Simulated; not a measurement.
# IrK2F6, RPBE: a self-consistent calculation at fixed positions

Program: an electronic-structure code (development build), plane waves with its own PAW datasets. The cell is a known structure type with other elements put in, then strained and with its atoms displaced. It was generated, and needn't be a real material.

## Input

Lengths are in Å, energies in eV and positions fractional. Keys for the starting density, mixing and convergence are left out.

```yaml
crystal:
  lattice:
    - [5.923224, 0.070256, -0.004028]
    - [-2.900769, 5.139685, -0.004094]
    - [-0.003232, -0.005659, 4.841198]
  atoms:
    - { symbol: Ir, position: [0.981252, 0.00057, 0.443844] }
    - { symbol: K, position: [0.695001, 0.327203, 0.200517] }
    - { symbol: K, position: [0.285629, 0.656409, 0.804626] }
    - { symbol: F, position: [0.146987, 0.267163, 0.291288] }
    - { symbol: F, position: [0.696828, 0.824019, 0.301443] }
    - { symbol: F, position: [0.142449, 0.817656, 0.299854] }
    - { symbol: F, position: [0.225574, 0.112957, 0.681289] }
    - { symbol: F, position: [0.82625, 0.682513, 0.726693] }
    - { symbol: F, position: [0.897755, 0.169024, 0.73201] }
kpoints:
  mp_grid: { grid: [4, 4, 4], shift: [0.5, 0.5, 0.0] }
magnetization:
  spin_polarized: false
scf:
  occupations: { method: fermi_dirac }
  lower_state_search: "off"
hamiltonian:
  pseudopotentials: { kind: paw }
  xc: rpbe
basis:
  ecutwfc: 420
```

## Result

- Free energy: -19890.8635 eV per cell, -2210.0959 eV per atom (its zero depends on the PAW datasets)
- Energy extrapolated to zero smearing: -19890.7846 eV per cell
- Valence electrons: 77
- k-points at the start of the run: 32
- Spin: not polarised

Electrons near each atom are the smooth valence density's integral over a sphere (radii in Å: Ir 1.40, K 1.40, F 0.96). The spheres may overlap, only waves up to 11 Å⁻¹ are summed, and the values aren't ionic charges.

| Atom | Electrons |
|---|---|
| Ir 1 | 19.22 |
| K 2 | 7.80 |
| K 3 | 7.81 |
| F 4 | 7.15 |
| F 5 | 7.03 |
| F 6 | 6.79 |
| F 7 | 6.95 |
| F 8 | 6.70 |
| F 9 | 6.78 |

Long-wave Fourier components of the smooth valence density, as the integral over the cell of the density times exp(-iG·r), in electrons:

| h k l | d, Å | Re | Im |
|---|---|---|---|
| 1 0 0 | 5.193 | 24.9 | 0.59 |
| 0 1 0 | 5.174 | 16.8 | 1.01 |
| 1 -1 0 | 5.088 | 18.3 | 1.85 |
| 0 0 1 | 4.841 | -18.1 | -4.25 |
| 1 0 -1 | 3.545 | -17.9 | 0.69 |
| 0 1 -1 | 3.539 | -14.0 | 3.78 |
| 1 0 1 | 3.537 | -10.4 | 0.60 |
| 0 1 1 | 3.531 | -17.1 | -4.37 |
| 1 -1 1 | 3.507 | -18.9 | -2.65 |
| 1 -1 -1 | 3.507 | -14.3 | 2.08 |
| 1 1 0 | 3.012 | 11.4 | -5.15 |
| 2 -1 0 | 2.961 | 11.9 | 3.49 |
| 1 -2 0 | 2.950 | 9.86 | 3.64 |
| 2 0 0 | 2.596 | -11.8 | -4.33 |

This state isn't known to be the ground state.
